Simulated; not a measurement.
# Ni8P4Yb2, r2SCAN: a self-consistent calculation at fixed positions

Program: an electronic-structure code (development build), plane waves with its own PAW datasets. The cell is a slab in vacuum. It was generated, and needn't be a real material.

## Input

Lengths are in Å, energies in eV and positions fractional. Keys for the starting density, mixing and convergence are left out.

```yaml
crystal:
  lattice:
    - [10.04739, 0.0, 0.0]
    - [-0.026707, -3.571644, 0.0]
    - [0.0, 0.0, 21.20090727]
  atoms:
    - { symbol: Ni, position: [0.058975, 0.009022, 0.50548439] }
    - { symbol: Ni, position: [0.235858, 0.526059, 0.46661997] }
    - { symbol: Ni, position: [0.316613, 0.012295, 0.54378321] }
    - { symbol: Ni, position: [0.161561, 0.569406, 0.59459827] }
    - { symbol: Ni, position: [0.648052, 0.528651, 0.45680132] }
    - { symbol: Ni, position: [0.562296, 0.02032, 0.54620374] }
    - { symbol: Ni, position: [0.730913, 0.528508, 0.59907376] }
    - { symbol: Ni, position: [0.791933, 0.016794, 0.51228919] }
    - { symbol: P, position: [0.136996, 0.960791, 0.41223222] }
    - { symbol: P, position: [0.429797, 0.560023, 0.50864217] }
    - { symbol: P, position: [0.715308, 0.050823, 0.401975] }
    - { symbol: P, position: [0.924414, 0.572634, 0.54668015] }
    - { symbol: Yb, position: [0.940331, 0.471644, 0.40092624] }
    - { symbol: Yb, position: [0.447988, 0.958862, 0.40151549] }
kpoints:
  mp_grid: { grid: [2, 5, 1], shift: [0.0, 0.5, 0.0] }
magnetization:
  spin_polarized: false
scf:
  occupations: { method: fermi_dirac }
  lower_state_search: standard
hamiltonian:
  pseudopotentials: { kind: paw }
  xc: r2scan
efield:
  axis: 3
  dipole_correction: true
  amplitude: 0.295
basis:
  ecutwfc: 500
```

## Result

- Free energy: -77410.8562 eV per cell, -5529.3469 eV per atom (its zero depends on the PAW datasets)
- Energy extrapolated to zero smearing: -77410.5609 eV per cell
- Valence electrons: 212
- k-points at the start of the run: 6
- Spin: not polarised

Electrons near each atom are the smooth valence density's integral over a sphere (radii in Å: Ni 1.38, P 1.39, Yb 1.40). The spheres may overlap, only waves up to 11 Å⁻¹ are summed, and the values aren't ionic charges.

| Atom | Electrons |
|---|---|
| Ni 1 | 17.92 |
| Ni 2 | 18.03 |
| Ni 3 | 17.87 |
| Ni 4 | 17.14 |
| Ni 5 | 17.94 |
| Ni 6 | 17.63 |
| Ni 7 | 17.31 |
| Ni 8 | 17.87 |
| P 9 | 4.91 |
| P 10 | 5.17 |
| P 11 | 4.77 |
| P 12 | 4.76 |
| Yb 13 | 22.12 |
| Yb 14 | 22.12 |

Long-wave Fourier components of the smooth valence density, as its integral over the cell times exp(-iG·r), in electrons:

| h k l | d, Å | Re | Im |
|---|---|---|---|
| 0 0 1 | 21.201 | -191 | -7.50 |
| 0 0 2 | 10.601 | 135 | 9.80 |
| 1 0 0 | 10.047 | -2.60 | 2.57 |
| 1 0 1 | 9.079 | 3.57 | -0.54 |
| 1 0 -1 | 9.079 | 2.32 | -2.16 |
| 1 0 2 | 7.292 | -4.70 | -2.39 |
| 1 0 -2 | 7.292 | -2.30 | -0.69 |
| 0 0 3 | 7.067 | -65.7 | -5.02 |
| 1 0 3 | 5.780 | 4.83 | 4.00 |
| 1 0 -3 | 5.780 | 1.42 | 4.67 |
| 0 0 4 | 5.300 | 6.48 | -4.63 |
| 2 0 0 | 5.024 | -13.2 | -12.1 |
| 2 0 1 | 4.888 | 30.2 | -11.4 |
| 2 0 -1 | 4.888 | -2.85 | 36.1 |

This state isn't known to be the ground state.
